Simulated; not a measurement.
# Ba2Ti4O8, r2SCAN: a self-consistent calculation at fixed positions

Program: an electronic-structure code (development build), plane waves with its own PAW datasets. The cell is a known structure type with other elements put in, at an estimated volume. It was generated, and needn't be a real material.

## Input

Lengths are in Å, energies in eV and positions fractional. Keys for the starting density, mixing and convergence are left out.

```yaml
crystal:
  lattice:
    - [0.0, 4.608292, 4.608292]
    - [4.608292, 0.0, 4.608292]
    - [4.608292, 4.608292, 0.0]
  atoms:
    - { symbol: Ba, position: [0.0, 0.0, 0.0] }
    - { symbol: Ba, position: [0.25, 0.25, 0.25] }
    - { symbol: Ti, position: [0.625, 0.625, 0.625] }
    - { symbol: Ti, position: [0.125, 0.625, 0.625] }
    - { symbol: Ti, position: [0.625, 0.625, 0.125] }
    - { symbol: Ti, position: [0.625, 0.125, 0.625] }
    - { symbol: O, position: [0.39, 0.39, 0.39] }
    - { symbol: O, position: [0.42, 0.86, 0.86] }
    - { symbol: O, position: [0.39, 0.39, 0.83] }
    - { symbol: O, position: [0.86, 0.42, 0.86] }
    - { symbol: O, position: [0.83, 0.39, 0.39] }
    - { symbol: O, position: [0.86, 0.86, 0.86] }
    - { symbol: O, position: [0.39, 0.83, 0.39] }
    - { symbol: O, position: [0.86, 0.86, 0.42] }
kpoints:
  mp_grid: { grid: [4, 4, 4], shift: [0.0, 0.0, 0.0] }
magnetization:
  spin_polarized: false
scf:
  occupations: { method: gaussian, width: 0.2648 }
  lower_state_search: "off"
hamiltonian:
  pseudopotentials: { kind: paw }
  xc: r2scan
basis:
  ecutwfc: 500
```

## Result

- Free energy: -26512.0976 eV per cell, -1893.7213 eV per atom (its zero depends on the PAW datasets)
- Energy extrapolated to zero smearing: -26511.9160 eV per cell
- Valence electrons: 116
- k-points at the start of the run: 8
- Spin: not polarised

Electrons near each atom are the smooth valence density's integral over a sphere (radii in Å: Ba 1.40, Ti 1.40, O 0.95). The spheres may overlap, only waves up to 11 Å⁻¹ are summed, and the values aren't ionic charges.

| Atom | Electrons |
|---|---|
| Ba 1 | 7.80 |
| Ba 2 | 7.80 |
| Ti 3 | 10.87 |
| Ti 4 | 10.87 |
| Ti 5 | 10.87 |
| Ti 6 | 10.87 |
| O 7 | 5.73 |
| O 8 | 5.73 |
| O 9 | 5.73 |
| O 10 | 5.73 |
| O 11 | 5.73 |
| O 12 | 5.73 |
| O 13 | 5.73 |
| O 14 | 5.73 |

Long-wave Fourier components of the smooth valence density, as its integral over the cell times exp(-iG·r), in electrons:

| h k l | d, Å | Re | Im |
|---|---|---|---|
| 0 0 1 | 5.321 | -11.4 | 11.4 |
| 0 1 0 | 5.321 | -11.4 | 11.4 |
| 1 0 0 | 5.321 | -11.4 | 11.4 |
| 1 1 1 | 5.321 | -11.4 | -11.4 |
| 0 1 -1 | 3.259 | 9.46 | 0.00 |
| 1 0 -1 | 3.259 | 9.46 | 0.00 |
| 1 1 2 | 3.259 | 9.46 | 0.00 |
| 1 2 1 | 3.259 | 9.46 | 0.00 |
| 1 -1 0 | 3.259 | 9.46 | 0.00 |
| 2 1 1 | 3.259 | 9.46 | 0.00 |
| 0 1 2 | 2.779 | 11.4 | 11.4 |
| 0 2 1 | 2.779 | 11.4 | 11.4 |
| 1 0 2 | 2.779 | 11.4 | 11.4 |
| 1 1 -1 | 2.779 | 11.4 | -11.4 |

This state isn't known to be the ground state.
